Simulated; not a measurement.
# Li2Ag2Hf2Ga2Se2, a composed functional: a self-consistent calculation at fixed positions

Program: an electronic-structure code (development build), plane waves with its own PAW datasets. The cell is a stack of two films. It was generated, and needn't be a real material.

## Input

Lengths are in Å, energies in eV and positions fractional. Keys for the starting density, mixing and convergence are left out.

```yaml
crystal:
  lattice:
    - [4.136642, -0.010146, -0.124119]
    - [0.008514, -3.410878, 0.076387]
    - [-0.402464, -0.295179, 12.556096]
  atoms:
    - { symbol: Li, position: [0.410762, 0.245242, 0.090099] }
    - { symbol: Li, position: [0.968312, 0.269063, 0.266691] }
    - { symbol: Ag, position: [0.918883, 0.820459, 0.09486] }
    - { symbol: Ag, position: [0.414266, 0.807213, 0.24798] }
    - { symbol: Hf, position: [0.617762, 0.197336, 0.848587] }
    - { symbol: Hf, position: [0.139212, 0.859767, 0.533336] }
    - { symbol: Ga, position: [0.121739, 0.267357, 0.697708] }
    - { symbol: Ga, position: [0.59868, 0.812878, 0.671529] }
    - { symbol: Se, position: [0.641431, 0.289576, 0.443392] }
    - { symbol: Se, position: [0.134922, 0.787664, 0.929147] }
kpoints:
  mp_grid: { grid: [4, 5, 2], shift: [0.0, 0.5, 0.5] }
magnetization:
  spin_polarized: false
scf:
  occupations: { method: fermi_dirac, width: 0.0443 }
  lower_state_search: "off"
hamiltonian:
  pseudopotentials: { kind: paw }
  xc: { exchange: { rpbe: 0.46, pbe: 0.54 }, correlation: lyp }
basis:
  ecutwfc: 420
```

## Result

- Free energy: -65539.5632 eV per cell, -6553.9563 eV per atom (its zero depends on the PAW datasets)
- Energy extrapolated to zero smearing: -65539.5500 eV per cell
- Valence electrons: 154
- k-points at the start of the run: 20
- Spin: not polarised

Electrons near each atom are the smooth valence density's integral over a sphere (radii in Å: Li 1.40, Ag 1.40, Hf 1.40, Ga 1.40, Se 1.40). The spheres may overlap, only waves up to 11 Å⁻¹ are summed, and the values aren't ionic charges.

| Atom | Electrons |
|---|---|
| Li 1 | 2.98 |
| Li 2 | 2.88 |
| Ag 3 | 18.29 |
| Ag 4 | 18.12 |
| Hf 5 | 24.06 |
| Hf 6 | 24.10 |
| Ga 7 | 12.40 |
| Ga 8 | 12.43 |
| Se 9 | 15.11 |
| Se 10 | 15.34 |

Long-wave Fourier components of the smooth valence density, as its integral over the cell times exp(-iG·r), in electrons:

| h k l | d, Å | Re | Im |
|---|---|---|---|
| 0 0 1 | 12.528 | -3.01 | 17.0 |
| 0 0 2 | 6.264 | 5.57 | -2.08 |
| 0 0 3 | 4.176 | -24.0 | 12.7 |
| 1 0 0 | 4.130 | -2.10 | -3.86 |
| 1 0 -1 | 3.997 | 6.72 | 8.75 |
| 1 0 1 | 3.852 | 1.53 | 10.4 |
| 1 0 -2 | 3.551 | 39.5 | 18.9 |
| 0 1 0 | 3.408 | 31.3 | 17.3 |
| 1 0 2 | 3.354 | 15.6 | -28.2 |
| 0 1 1 | 3.328 | 20.9 | 8.35 |
| 0 1 -1 | 3.251 | -19.3 | 0.33 |
| 0 0 4 | 3.132 | -0.04 | 4.78 |
| 0 1 2 | 3.053 | 35.6 | 5.67 |
| 1 0 -3 | 3.033 | -23.2 | -2.20 |

This state isn't known to be the ground state.
